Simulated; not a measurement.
# Sc4Te4, a composed functional: a self-consistent calculation at fixed positions

Program: an electronic-structure code (development build), plane waves with its own PAW datasets. The cell is a slab in vacuum. It was generated, and needn't be a real material.

## Input

Lengths are in Å, energies in eV and positions fractional. Keys for the starting density, mixing and convergence are left out.

```yaml
crystal:
  lattice:
    - [3.977013, 0.0, 0.0]
    - [0.066526, 6.636889, 0.0]
    - [0.0, 0.0, 22.97157124]
  atoms:
    - { symbol: Sc, position: [0.965247, 0.015704, 0.37002258] }
    - { symbol: Sc, position: [0.395498, 0.018195, 0.53164015] }
    - { symbol: Sc, position: [0.996128, 0.440127, 0.39313962] }
    - { symbol: Sc, position: [0.442855, 0.524989, 0.54762061] }
    - { symbol: Te, position: [0.426125, 0.193704, 0.43237256] }
    - { symbol: Te, position: [0.982519, 0.27418, 0.59541983] }
    - { symbol: Te, position: [0.876442, 0.808624, 0.47619602] }
    - { symbol: Te, position: [0.375835, 0.762353, 0.62997742] }
kpoints:
  mp_grid: { grid: [5, 3, 1], shift: [0.5, 0.5, 0.0] }
magnetization:
  spin_polarized: false
scf:
  occupations: { method: fermi_dirac, width: 0.0123 }
  lower_state_search: "off"
hamiltonian:
  pseudopotentials: { kind: paw }
  xc: { exchange: r2scan, correlation: pbe }
efield:
  axis: 3
  dipole_correction: true
basis:
  ecutwfc: 500
```

## Result

- Free energy: -36542.9001 eV per cell, -4567.8625 eV per atom (its zero depends on the PAW datasets)
- Energy extrapolated to zero smearing: -36542.8982 eV per cell
- Valence electrons: 108
- k-points at the start of the run: 8
- Spin: not polarised

Electrons near each atom are the smooth valence density's integral over a sphere (radii in Å: Sc 1.40, Te 1.40). The spheres may overlap, only waves up to 11 Å⁻¹ are summed, and the values aren't ionic charges.

| Atom | Electrons |
|---|---|
| Sc 1 | 9.58 |
| Sc 2 | 9.74 |
| Sc 3 | 9.54 |
| Sc 4 | 9.65 |
| Te 5 | 14.56 |
| Te 6 | 14.25 |
| Te 7 | 14.37 |
| Te 8 | 14.25 |

Long-wave Fourier components of the smooth valence density, as its integral over the cell times exp(-iG·r), in electrons:

| h k l | d, Å | Re | Im |
|---|---|---|---|
| 0 0 1 | 22.972 | -90.9 | 2.32 |
| 0 0 2 | 11.486 | 49.3 | -2.97 |
| 0 0 3 | 7.657 | -5.25 | 1.32 |
| 0 1 0 | 6.637 | 9.58 | -3.91 |
| 0 1 1 | 6.376 | -17.2 | -1.46 |
| 0 1 -1 | 6.376 | 0.65 | 9.20 |
| 0 1 2 | 5.747 | 17.1 | 5.67 |
| 0 1 -2 | 5.747 | -5.97 | -10.7 |
| 0 0 4 | 5.743 | -21.7 | 1.56 |
| 0 1 3 | 5.015 | -10.1 | -10.1 |
| 0 1 -3 | 5.015 | 2.34 | 5.55 |
| 0 0 5 | 4.594 | 25.3 | -3.60 |
| 0 1 4 | 4.343 | 2.02 | 16.4 |
| 0 1 -4 | 4.343 | 7.77 | 5.33 |

This state isn't known to be the ground state.
